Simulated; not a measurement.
# Cu4Ga4S8, PBE: a self-consistent calculation at fixed positions

Program: an electronic-structure code (development build), plane waves with its own PAW datasets. The cell is a slab in vacuum. It was generated, and needn't be a real material.

## Input

Lengths are in Å, energies in eV and positions fractional. Keys for the starting density, mixing and convergence are left out.

```yaml
crystal:
  lattice:
    - [5.285999, 0.0, 0.0]
    - [2.550731, 5.836939, 0.0]
    - [0.0, 0.0, 25.9490519]
  atoms:
    - { symbol: Cu, position: [0.816129, 0.369164, 0.4869617] }
    - { symbol: Cu, position: [0.538906, 0.8218, 0.67243505] }
    - { symbol: Cu, position: [0.10936, 0.801409, 0.44542083] }
    - { symbol: Cu, position: [0.926269, 0.193886, 0.61877542] }
    - { symbol: Ga, position: [0.381703, 0.197714, 0.38808578] }
    - { symbol: Ga, position: [0.213005, 0.604842, 0.57479121] }
    - { symbol: Ga, position: [0.733732, 0.55675, 0.35065232] }
    - { symbol: Ga, position: [0.506115, 0.004632, 0.53016457] }
    - { symbol: S, position: [0.317927, 0.874707, 0.37272083] }
    - { symbol: S, position: [0.096489, 0.280693, 0.553802] }
    - { symbol: S, position: [0.958551, 0.499422, 0.42046588] }
    - { symbol: S, position: [0.824663, 0.885641, 0.59235017] }
    - { symbol: S, position: [0.617296, 0.115962, 0.459769] }
    - { symbol: S, position: [0.412644, 0.517158, 0.64216908] }
    - { symbol: S, position: [0.60258, 0.278726, 0.32756495] }
    - { symbol: S, position: [0.395696, 0.708788, 0.50523046] }
kpoints:
  mp_grid: { grid: [4, 3, 1], shift: [0.5, 0.0, 0.0] }
magnetization:
  spin_polarized: false
scf:
  occupations: { method: fermi_dirac }
  lower_state_search: "off"
hamiltonian:
  pseudopotentials: { kind: paw }
  xc: pbe
efield:
  axis: 3
  dipole_correction: true
basis:
  ecutwfc: 420
```

## Result

- Free energy: -48851.9807 eV per cell, -3053.2488 eV per atom (its zero depends on the PAW datasets)
- Energy extrapolated to zero smearing: -48851.9663 eV per cell
- Valence electrons: 176
- k-points at the start of the run: 6
- Spin: not polarised

Electrons near each atom are the smooth valence density's integral over a sphere (radii in Å: Cu 1.40, Ga 1.40, S 1.32). The spheres may overlap, only waves up to 11 Å⁻¹ are summed, and the values aren't ionic charges.

| Atom | Electrons |
|---|---|
| Cu 1 | 18.84 |
| Cu 2 | 18.01 |
| Cu 3 | 18.72 |
| Cu 4 | 18.54 |
| Ga 5 | 12.52 |
| Ga 6 | 12.76 |
| Ga 7 | 12.23 |
| Ga 8 | 12.61 |
| S 9 | 5.38 |
| S 10 | 5.64 |
| S 11 | 5.59 |
| S 12 | 5.51 |
| S 13 | 5.61 |
| S 14 | 5.48 |
| S 15 | 5.41 |
| S 16 | 5.63 |

Long-wave Fourier components of the smooth valence density, as its integral over the cell times exp(-iG·r), in electrons:

| h k l | d, Å | Re | Im |
|---|---|---|---|
| 0 0 1 | 25.949 | -139 | 7.35 |
| 0 0 2 | 12.975 | 57.4 | -6.33 |
| 0 0 3 | 8.650 | 10.6 | -2.73 |
| 0 0 4 | 6.487 | -27.9 | 11.4 |
| 0 1 0 | 5.837 | 0.60 | 1.96 |
| 0 1 1 | 5.695 | -8.58 | 13.1 |
| 0 1 -1 | 5.695 | 8.28 | -9.99 |
| 0 1 2 | 5.323 | 2.67 | -18.6 |
| 0 1 -2 | 5.323 | -4.07 | 4.43 |
| 0 0 5 | 5.190 | 5.84 | -12.6 |
| 1 0 0 | 4.844 | -5.04 | 8.57 |
| 0 1 3 | 4.838 | 12.7 | 5.72 |
| 0 1 -3 | 4.838 | -10.3 | 5.53 |
| 1 1 0 | 4.787 | 7.42 | -23.1 |

This state isn't known to be the ground state.
